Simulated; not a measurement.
# Se8Sr4Ge2, PBE: a self-consistent calculation at fixed positions

Program: an electronic-structure code (development build), plane waves with its own PAW datasets. The cell matches entry 1536638 of the Crystallography Open Database, at 0.984 times its volume per atom.

## Input

Lengths are in Å, energies in eV and positions fractional. Keys for the starting density, mixing and convergence are left out.

```yaml
crystal:
  lattice:
    - [-10.229415, 0.0, 0.0]
    - [0.0, -5.24352, 3.685832]
    - [0.0, 5.24352, 3.685832]
  atoms:
    - { symbol: Se, position: [0.4381, 0.1397, 0.5761] }
    - { symbol: Se, position: [0.5619, 0.5761, 0.1397] }
    - { symbol: Se, position: [0.0619, 0.1397, 0.5761] }
    - { symbol: Se, position: [0.9381, 0.5761, 0.1397] }
    - { symbol: Sr, position: [0.75, 0.3625, 0.7417] }
    - { symbol: Sr, position: [0.25, 0.7417, 0.3625] }
    - { symbol: Se, position: [0.75, 0.8363, 0.6957] }
    - { symbol: Se, position: [0.25, 0.6957, 0.8363] }
    - { symbol: Ge, position: [0.75, 0.7632, 0.3122] }
    - { symbol: Ge, position: [0.25, 0.3122, 0.7632] }
    - { symbol: Se, position: [0.75, 0.1121, 0.2645] }
    - { symbol: Se, position: [0.25, 0.2645, 0.1121] }
    - { symbol: Sr, position: [0.0, 0.0, 0.0] }
    - { symbol: Sr, position: [0.5, 0.0, 0.0] }
kpoints:
  mp_grid: { grid: [2, 3, 3], shift: [0.5, 0.5, 0.5] }
magnetization:
  spin_polarized: false
scf:
  occupations: { method: gaussian, width: 0.02 }
  lower_state_search: "off"
hamiltonian:
  pseudopotentials: { kind: paw }
  xc: pbe
basis:
  ecutwfc: 420
```

## Result

- Free energy: -66537.5744 eV per cell, -4752.6839 eV per atom (its zero depends on the PAW datasets)
- Energy extrapolated to zero smearing: -66537.5744 eV per cell
- Valence electrons: 196
- k-points at the start of the run: 4
- Spin: not polarised

Electrons near each atom are the smooth valence density's integral over a sphere (radii in Å: Se 1.40, Sr 1.40, Ge 1.40). The spheres may overlap, only waves up to 11 Å⁻¹ are summed, and the values aren't ionic charges.

| Atom | Electrons |
|---|---|
| Se 1 | 15.07 |
| Se 2 | 15.07 |
| Se 3 | 15.07 |
| Se 4 | 15.07 |
| Sr 5 | 8.02 |
| Sr 6 | 8.02 |
| Se 7 | 15.11 |
| Se 8 | 15.11 |
| Ge 9 | 13.21 |
| Ge 10 | 13.21 |
| Se 11 | 15.18 |
| Se 12 | 15.18 |
| Sr 13 | 8.04 |
| Sr 14 | 8.04 |

Long-wave Fourier components of the smooth valence density, as its integral over the cell times exp(-iG·r), in electrons:

| h k l | d, Å | Re | Im |
|---|---|---|---|
| 0 0 1 | 6.031 | 11.6 | -3.94 |
| 0 1 0 | 6.031 | 11.6 | -3.94 |
| 0 1 -1 | 5.244 | -36.5 | 0.00 |
| 1 0 1 | 5.195 | 26.9 | -8.81 |
| 1 0 -1 | 5.195 | -26.9 | -8.81 |
| 1 1 0 | 5.195 | -26.9 | 8.81 |
| 1 -1 0 | 5.195 | 26.9 | 8.81 |
| 2 0 0 | 5.115 | -39.7 | 0.00 |
| 1 1 -1 | 4.666 | 4.33 | 0.00 |
| 1 -1 1 | 4.666 | -4.33 | 0.00 |
| 2 0 1 | 3.901 | 4.10 | -9.70 |
| 2 0 -1 | 3.901 | 4.10 | 9.70 |
| 2 1 0 | 3.901 | 4.10 | -9.70 |
| 2 -1 0 | 3.901 | 4.10 | 9.70 |

This state isn't known to be the ground state.
